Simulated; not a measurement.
# Cu4Sn5Sm2, revPBE: a self-consistent calculation at fixed positions

Program: an electronic-structure code (development build), plane waves with its own PAW datasets. The cell is disordered. It was generated, and needn't be a real material.

## Input

Lengths are in Å, energies in eV and positions fractional. Keys for the starting density, mixing and convergence are left out.

```yaml
crystal:
  lattice:
    - [7.340244, 0.478379, -0.898898]
    - [0.628544, 6.042511, -0.074384]
    - [-0.19082, 1.081455, 6.353355]
  atoms:
    - { symbol: Cu, position: [0.486389, 0.671898, 0.922699] }
    - { symbol: Sn, position: [0.029544, 0.950144, 0.652801] }
    - { symbol: Cu, position: [0.622455, 0.994672, 0.12] }
    - { symbol: Sm, position: [0.311426, 0.597534, 0.467831] }
    - { symbol: Sm, position: [0.844726, 0.477273, 0.273932] }
    - { symbol: Sn, position: [0.653378, 0.896087, 0.611537] }
    - { symbol: Sn, position: [0.320062, 0.11993, 0.319984] }
    - { symbol: Sn, position: [0.721313, 0.383446, 0.732497] }
    - { symbol: Sn, position: [0.147765, 0.545803, 0.971304] }
    - { symbol: Cu, position: [0.967818, 0.060846, 0.046375] }
    - { symbol: Cu, position: [0.313619, 0.162228, 0.809941] }
kpoints:
  mp_grid: { grid: [3, 3, 3], shift: [0.0, 0.0, 0.5] }
magnetization:
  spin_polarized: false
scf:
  occupations: { method: gaussian, width: 0.148 }
  lower_state_search: "off"
hamiltonian:
  pseudopotentials: { kind: paw }
  xc: revpbe
basis:
  ecutwfc: 420
```

## Result

- Free energy: -73160.7903 eV per cell, -6650.9809 eV per atom (its zero depends on the PAW datasets)
- Energy extrapolated to zero smearing: -73160.5183 eV per cell
- Valence electrons: 178
- k-points at the start of the run: 14
- Spin: not polarised

Electrons near each atom are the smooth valence density's integral over a sphere (radii in Å: Cu 1.40, Sn 1.40, Sm 1.40). The spheres may overlap, only waves up to 11 Å⁻¹ are summed, and the values aren't ionic charges.

| Atom | Electrons |
|---|---|
| Cu 1 | 18.30 |
| Sn 2 | 12.24 |
| Cu 3 | 18.20 |
| Sm 4 | 13.70 |
| Sm 5 | 13.65 |
| Sn 6 | 12.22 |
| Sn 7 | 12.26 |
| Sn 8 | 12.20 |
| Sn 9 | 12.22 |
| Cu 10 | 18.20 |
| Cu 11 | 18.20 |

Long-wave Fourier components of the smooth valence density, as the integral over the cell of the density times exp(-iG·r), in electrons:

| h k l | d, Å | Re | Im |
|---|---|---|---|
| 1 0 0 | 7.201 | -12.6 | -4.46 |
| 0 0 1 | 6.283 | 26.2 | 12.5 |
| 0 1 0 | 5.892 | 20.2 | -1.58 |
| 1 0 -1 | 5.185 | -8.81 | 11.1 |
| 1 1 0 | 5.065 | -3.42 | -8.54 |
| 0 1 1 | 4.743 | 7.12 | -5.19 |
| 1 0 1 | 4.384 | 9.76 | -4.89 |
| 1 -1 0 | 4.181 | 7.31 | 18.2 |
| 1 1 1 | 4.014 | 6.18 | 9.86 |
| 0 1 -1 | 3.958 | 11.5 | -2.04 |
| 1 -1 -1 | 3.909 | -3.06 | 1.00 |
| 1 1 -1 | 3.876 | -3.44 | -16.8 |
| 2 0 0 | 3.601 | -3.54 | 3.66 |
| 2 0 -1 | 3.378 | 20.1 | -8.61 |

This state isn't known to be the ground state. Spin polarisation was switched off, and a magnetic state may lie much lower.
